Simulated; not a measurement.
# Cd6P4, r2SCAN: a self-consistent calculation at fixed positions

Program: an electronic-structure code (development build), plane waves with its own PAW datasets. The cell is strained, with displaced atoms. It was generated, and needn't be a real material.

## Input

Lengths are in Å, energies in eV and positions fractional. Keys for the starting density, mixing and convergence are left out.

```yaml
crystal:
  lattice:
    - [5.864336, 0.06901, 0.035644]
    - [0.06901, 5.938754, 0.114331]
    - [0.035644, 0.114331, 6.440249]
  atoms:
    - { symbol: Cd, position: [0.986284, 0.547532, 0.501585] }
    - { symbol: Cd, position: [0.014845, 0.505108, 0.001123] }
    - { symbol: Cd, position: [0.57512, 0.946799, 0.466902] }
    - { symbol: Cd, position: [0.028302, 0.99528, 0.499316] }
    - { symbol: Cd, position: [0.5233, 0.001929, 0.982647] }
    - { symbol: Cd, position: [0.486659, 0.450761, 0.021744] }
    - { symbol: P, position: [0.264519, 0.231459, 0.326869] }
    - { symbol: P, position: [0.222231, 0.717975, 0.735873] }
    - { symbol: P, position: [0.805999, 0.785497, 0.254493] }
    - { symbol: P, position: [0.732782, 0.221947, 0.744215] }
kpoints:
  mp_grid: { grid: [3, 3, 3], shift: [0.0, 0.5, 0.0] }
magnetization:
  spin_polarized: false
scf:
  occupations: { method: methfessel_paxton, width: 0.0526 }
  lower_state_search: "off"
hamiltonian:
  pseudopotentials: { kind: paw }
  xc: r2scan
basis:
  ecutwfc: 500
```

## Result

- Free energy: -52641.4063 eV per cell, -5264.1406 eV per atom (its zero depends on the PAW datasets)
- Energy extrapolated to zero smearing: -52641.4063 eV per cell
- Valence electrons: 140
- k-points at the start of the run: 14
- Spin: not polarised

Electrons near each atom are the smooth valence density's integral over a sphere (radii in Å: Cd 1.40, P 1.39). The spheres may overlap, only waves up to 11 Å⁻¹ are summed, and the values aren't ionic charges.

| Atom | Electrons |
|---|---|
| Cd 1 | 19.02 |
| Cd 2 | 18.77 |
| Cd 3 | 19.05 |
| Cd 4 | 19.17 |
| Cd 5 | 18.81 |
| Cd 6 | 18.73 |
| P 7 | 4.64 |
| P 8 | 4.71 |
| P 9 | 5.04 |
| P 10 | 4.57 |

Long-wave Fourier components of the smooth valence density, as its integral over the cell times exp(-iG·r), in electrons:

| h k l | d, Å | Re | Im |
|---|---|---|---|
| 0 0 1 | 6.437 | -2.43 | -3.73 |
| 0 1 0 | 5.935 | 1.88 | 6.37 |
| 1 0 0 | 5.863 | 3.04 | 5.66 |
| 0 1 1 | 4.445 | -30.5 | -14.5 |
| 1 0 1 | 4.358 | -32.3 | -1.93 |
| 1 0 -1 | 4.311 | -34.6 | -7.47 |
| 0 1 -1 | 4.285 | -31.6 | -13.2 |
| 1 1 0 | 4.220 | -32.2 | 17.6 |
| 1 -1 0 | 4.123 | -26.1 | 1.00 |
| 1 1 1 | 3.585 | -0.03 | 15.4 |
| 1 -1 -1 | 3.501 | -7.29 | 8.91 |
| 1 1 -1 | 3.475 | -1.10 | -1.54 |
| 1 -1 1 | 3.444 | -6.02 | -12.6 |
| 0 0 2 | 3.218 | 74.7 | 5.99 |

This state isn't known to be the ground state.
